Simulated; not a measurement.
# Cu2Al4O8, r2SCAN: a self-consistent calculation at fixed positions

Program: an electronic-structure code (development build), plane waves with its own PAW datasets. The cell matches entry 1010128 of the Crystallography Open Database, at 1.020 times its volume per atom.

## Input

Lengths are in Å, energies in eV and positions fractional. Keys for the starting density, mixing and convergence are left out.

```yaml
crystal:
  lattice:
    - [0.0, 4.05419092, 4.05419092]
    - [4.05419092, 0.0, 4.05419092]
    - [4.05419092, 4.05419092, 0.0]
  atoms:
    - { symbol: Cu, position: [0.0, 0.0, 0.0] }
    - { symbol: Cu, position: [0.25, 0.25, 0.25] }
    - { symbol: Al, position: [0.625, 0.625, 0.625] }
    - { symbol: Al, position: [0.125, 0.625, 0.625] }
    - { symbol: Al, position: [0.625, 0.625, 0.125] }
    - { symbol: Al, position: [0.625, 0.125, 0.625] }
    - { symbol: O, position: [0.375, 0.375, 0.375] }
    - { symbol: O, position: [0.375, 0.875, 0.875] }
    - { symbol: O, position: [0.375, 0.375, 0.875] }
    - { symbol: O, position: [0.875, 0.375, 0.875] }
    - { symbol: O, position: [0.875, 0.375, 0.375] }
    - { symbol: O, position: [0.875, 0.875, 0.875] }
    - { symbol: O, position: [0.375, 0.875, 0.375] }
    - { symbol: O, position: [0.875, 0.875, 0.375] }
kpoints:
  mp_grid: { grid: [4, 4, 4], shift: [0.0, 0.0, 0.0] }
magnetization:
  spin_polarized: false
scf:
  occupations: { method: gaussian, width: 0.29 }
  lower_state_search: "off"
hamiltonian:
  pseudopotentials: { kind: paw }
  xc: r2scan
basis:
  ecutwfc: 500
```

## Result

- Free energy: -19981.2475 eV per cell, -1427.2320 eV per atom (its zero depends on the PAW datasets)
- Energy extrapolated to zero smearing: -19981.0574 eV per cell
- Valence electrons: 98
- k-points at the start of the run: 8
- Spin: not polarised

Electrons near each atom are the smooth valence density's integral over a sphere (radii in Å: Cu 1.40, Al 1.40, O 0.95). The spheres may overlap, only waves up to 11 Å⁻¹ are summed, and the values aren't ionic charges.

| Atom | Electrons |
|---|---|
| Cu 1 | 20.65 |
| Cu 2 | 20.65 |
| Al 3 | 2.87 |
| Al 4 | 2.87 |
| Al 5 | 2.87 |
| Al 6 | 2.87 |
| O 7 | 5.85 |
| O 8 | 5.85 |
| O 9 | 5.85 |
| O 10 | 5.85 |
| O 11 | 5.85 |
| O 12 | 5.85 |
| O 13 | 5.85 |
| O 14 | 5.85 |

Long-wave Fourier components of the smooth valence density, as its integral over the cell times exp(-iG·r), in electrons:

| h k l | d, Å | Re | Im |
|---|---|---|---|
| 0 0 1 | 4.681 | 14.7 | -14.7 |
| 0 1 0 | 4.681 | 14.7 | -14.7 |
| 1 0 0 | 4.681 | 14.7 | -14.7 |
| 1 1 1 | 4.681 | 14.7 | 14.7 |
| 0 1 -1 | 2.867 | 28.3 | 0.00 |
| 1 0 -1 | 2.867 | 28.3 | 0.00 |
| 1 1 2 | 2.867 | 28.3 | 0.00 |
| 1 2 1 | 2.867 | 28.3 | 0.00 |
| 1 -1 0 | 2.867 | 28.3 | 0.00 |
| 2 1 1 | 2.867 | 28.3 | 0.00 |
| 0 1 2 | 2.445 | 13.1 | 13.1 |
| 0 2 1 | 2.445 | 13.1 | 13.1 |
| 1 0 2 | 2.445 | 13.1 | 13.1 |
| 1 1 -1 | 2.445 | 13.1 | -13.1 |

This state isn't known to be the ground state.
